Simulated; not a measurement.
# Os, a composed functional: a self-consistent calculation at fixed positions

Program: an electronic-structure code (development build), plane waves with its own PAW datasets. The system is an isolated atom, molecule or cluster in a periodic box.

## Input

Lengths are in Å, energies in eV and positions fractional. Keys for the starting density, mixing and convergence are left out.

```yaml
crystal:
  lattice:
    - [9.793719, 0.0, 0.0]
    - [0.0, 10.441707, 0.0]
    - [0.0, 0.0, 9.753497]
  atoms:
    - { symbol: Os, position: [0.5, 0.5, 0.5], spin: 4.0 }
kpoints:
  mp_grid: { grid: [1, 1, 1], shift: [0.0, 0.0, 0.0] }
magnetization:
  spin_polarized: true
scf:
  occupations: { method: fermi_dirac }
hamiltonian:
  pseudopotentials: { kind: paw }
  xc: { exchange: r2scan, correlation: pbesol }
basis:
  ecutwfc: 500
```

## Result

- Free energy: -11402.3295 eV per cell, -11402.3295 eV per atom (its zero depends on the PAW datasets)
- Energy extrapolated to zero smearing: -11402.3289 eV per cell
- Valence electrons: 16
- k-points at the start of the run: 1
- Spin: collinear
- Total spin moment of the cell: about 4.0 μB

Electrons near each atom are the smooth valence density's integral over a sphere (radii in Å: Os 1.40). The spheres may overlap, only waves up to 11 Å⁻¹ are summed, and the values aren't ionic charges. The spin moments are the program's own, from other spheres that don't overlap.

| Atom | Electrons | Spin moment, μB |
|---|---|---|
| Os 1 | 14.12 | 4.00 |

Long-wave Fourier components of the smooth valence density, as its integral over the cell times exp(-iG·r), in electrons:

| h k l | d, Å | Re | Im |
|---|---|---|---|
| 0 1 0 | 10.442 | -15.2 | 0.00 |
| 1 0 0 | 9.794 | -15.0 | 0.00 |
| 0 0 1 | 9.754 | -15.0 | 0.00 |
| 1 1 0 | 7.143 | 14.3 | 0.00 |
| 1 -1 0 | 7.143 | 14.3 | 0.00 |
| 0 1 1 | 7.128 | 14.3 | 0.00 |
| 0 1 -1 | 7.128 | 14.3 | 0.00 |
| 1 0 1 | 6.911 | 14.0 | 0.00 |
| 1 0 -1 | 6.911 | 14.0 | 0.00 |
| 1 1 1 | 5.763 | -13.4 | 0.00 |
| 1 1 -1 | 5.763 | -13.4 | 0.00 |
| 1 -1 1 | 5.763 | -13.4 | 0.00 |
| 1 -1 -1 | 5.763 | -13.4 | 0.00 |
| 0 2 0 | 5.221 | 13.3 | 0.00 |

A later search on this cell and these settings reached a state 1.1 meV per atom lower, so the state above isn't the ground state.
